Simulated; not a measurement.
# In2Sb3S8Br2, r2SCAN: a self-consistent calculation at fixed positions

Program: an electronic-structure code (development build), plane waves with its own PAW datasets. The cell is a crystal's, with a point defect. It was generated, and needn't be a real material.

## Input

Lengths are in Å, energies in eV and positions fractional. Keys for the starting density, mixing and convergence are left out.

```yaml
crystal:
  lattice:
    - [-0.033828, 3.930324, -0.087895]
    - [9.87325, -2.053416, 0.100961]
    - [-4.385431, 2.235266, -10.269033]
  atoms:
    - { symbol: In, position: [0.358858, 0.094089, 0.425067] }
    - { symbol: In, position: [0.619359, 0.885279, 0.569192] }
    - { symbol: Sb, position: [0.016899, 0.330284, 0.25518] }
    - { symbol: Sb, position: [0.932261, 0.713512, 0.793691] }
    - { symbol: Sb, position: [0.276999, 0.681402, 0.117846] }
    - { symbol: S, position: [0.184226, 0.084829, 0.646827] }
    - { symbol: S, position: [0.767188, 0.91821, 0.330241] }
    - { symbol: S, position: [0.275936, 0.503379, 0.862276] }
    - { symbol: S, position: [0.685596, 0.494167, 0.113986] }
    - { symbol: S, position: [0.137887, 0.183642, 0.967871] }
    - { symbol: S, position: [0.895478, 0.817873, 0.010852] }
    - { symbol: S, position: [0.434726, 0.137271, 0.206878] }
    - { symbol: S, position: [0.528745, 0.849596, 0.782637] }
    - { symbol: Br, position: [0.920487, 0.346596, 0.556727] }
    - { symbol: Br, position: [0.108418, 0.661954, 0.45535] }
kpoints:
  mp_grid: { grid: [5, 2, 2], shift: [0.0, 0.0, 0.0] }
magnetization:
  spin_polarized: false
scf:
  occupations: { method: gaussian, width: 0.0171 }
  lower_state_search: "off"
hamiltonian:
  pseudopotentials: { kind: paw }
  xc: r2scan
basis:
  ecutwfc: 500
```

## Result

- Free energy: -43554.5405 eV per cell, -2903.6360 eV per atom (its zero depends on the PAW datasets)
- Energy extrapolated to zero smearing: -43554.5391 eV per cell
- Valence electrons: 133
- k-points at the start of the run: 12
- Spin: not polarised

Electrons near each atom are the smooth valence density's integral over a sphere (radii in Å: In 1.40, Sb 1.40, S 1.32, Br 1.40). The spheres may overlap, only waves up to 11 Å⁻¹ are summed, and the values aren't ionic charges.

| Atom | Electrons |
|---|---|
| In 1 | 11.40 |
| In 2 | 11.29 |
| Sb 3 | 12.76 |
| Sb 4 | 13.23 |
| Sb 5 | 12.79 |
| S 6 | 5.24 |
| S 7 | 5.35 |
| S 8 | 4.98 |
| S 9 | 5.10 |
| S 10 | 4.81 |
| S 11 | 5.40 |
| S 12 | 5.20 |
| S 13 | 5.44 |
| Br 14 | 6.03 |
| Br 15 | 6.10 |

Long-wave Fourier components of the smooth valence density, as its integral over the cell times exp(-iG·r), in electrons:

| h k l | d, Å | Re | Im |
|---|---|---|---|
| 0 0 1 | 10.192 | -5.00 | -8.89 |
| 0 1 0 | 9.041 | 6.16 | 15.3 |
| 0 1 -1 | 8.696 | 0.02 | 6.50 |
| 0 1 1 | 5.726 | -39.8 | 15.6 |
| 0 1 -2 | 5.466 | 4.14 | -2.05 |
| 0 0 2 | 5.096 | -2.99 | -4.93 |
| 0 2 -1 | 4.922 | -8.56 | -7.87 |
| 0 2 0 | 4.521 | -17.3 | -3.25 |
| 0 2 -2 | 4.348 | 3.57 | -8.29 |
| 1 -1 1 | 3.861 | 14.6 | 10.8 |
| 0 1 2 | 3.834 | 13.1 | 5.69 |
| 1 0 0 | 3.801 | 10.7 | -9.54 |
| 1 0 1 | 3.745 | -3.47 | -3.73 |
| 0 1 -3 | 3.702 | -10.8 | -15.6 |

This state isn't known to be the ground state.
